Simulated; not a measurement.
# TiSe, PBE with spin-orbit coupling: a self-consistent calculation at fixed positions

Program: an electronic-structure code (development build), plane waves with its own PAW datasets. The cell is a known structure type with other elements put in, then strained and with its atoms displaced. It was generated, and needn't be a real material.

## Input

Lengths are in Å, energies in eV and positions fractional. Keys for the starting density, mixing and convergence are left out.

```yaml
crystal:
  lattice:
    - [0.05089, 2.62783, 2.609926]
    - [2.787788, -0.020313, 2.68113]
    - [2.726399, 2.637645, 0.041075]
  atoms:
    - { symbol: Ti, position: [0.035337, 0.984313, 0.990808], spin: 1, spin_axis: [0.37727, -0.50224, 0.77809] }
    - { symbol: Se, position: [0.590148, 0.464263, 0.426102] }
kpoints:
  mp_grid: { grid: [6, 6, 6], shift: [0.5, 0.0, 0.5] }
magnetization:
  noncollinear: true
  spin_orbit: true
scf:
  occupations: { method: cold, width: 0.0786 }
hamiltonian:
  pseudopotentials: { kind: paw_fr }
  xc: pbe
basis:
  ecutwfc: 420
```

## Result

- Free energy: -7970.5570 eV per cell, -3985.2785 eV per atom (its zero depends on the PAW datasets)
- Energy extrapolated to zero smearing: -7970.5570 eV per cell
- Valence electrons: 28
- k-points at the start of the run: 216
- Spin: spinor wavefunctions
- Total spin moment of the cell: about (0.1, -0.1, 0.2) μB

Electrons near each atom are the smooth valence density's integral over a sphere (radii in Å: Ti 1.40, Se 1.40). The spheres may overlap, only waves up to 11 Å⁻¹ are summed, and the values aren't ionic charges. The spin moments are the program's own, under a smooth weight round each atom that overlaps its neighbours', so an atom can show some of a neighbour's spin and they needn't add up to the total.

| Atom | Electrons | Spin moment (x, y, z), μB |
|---|---|---|
| Ti 1 | 10.87 | 0.09, -0.11, 0.18 |
| Se 2 | 15.32 | 0.00, -0.01, 0.01 |

Long-wave Fourier components of the smooth valence density, as its integral over the cell times exp(-iG·r), in electrons:

| h k l | d, Å | Re | Im |
|---|---|---|---|
| 0 1 0 | 3.136 | -3.42 | -1.77 |
| 1 1 1 | 3.104 | -3.59 | -1.88 |
| 0 0 1 | 3.042 | -2.46 | -4.56 |
| 1 0 0 | 3.026 | -2.07 | 4.31 |
| 0 1 1 | 2.730 | 14.5 | 7.49 |
| 1 0 1 | 2.643 | 16.3 | -2.09 |
| 1 1 0 | 2.623 | 15.7 | -4.11 |
| 1 2 1 | 1.932 | 11.7 | 2.71 |
| 1 -1 0 | 1.902 | 9.51 | -6.69 |
| 1 1 2 | 1.895 | 10.7 | 4.04 |
| 0 1 -1 | 1.872 | 11.5 | -1.55 |
| 1 0 -1 | 1.853 | 7.91 | -7.38 |
| 2 1 1 | 1.851 | 10.7 | -4.33 |
| 0 2 1 | 1.658 | -0.32 | -4.01 |

This state isn't known to be the ground state.
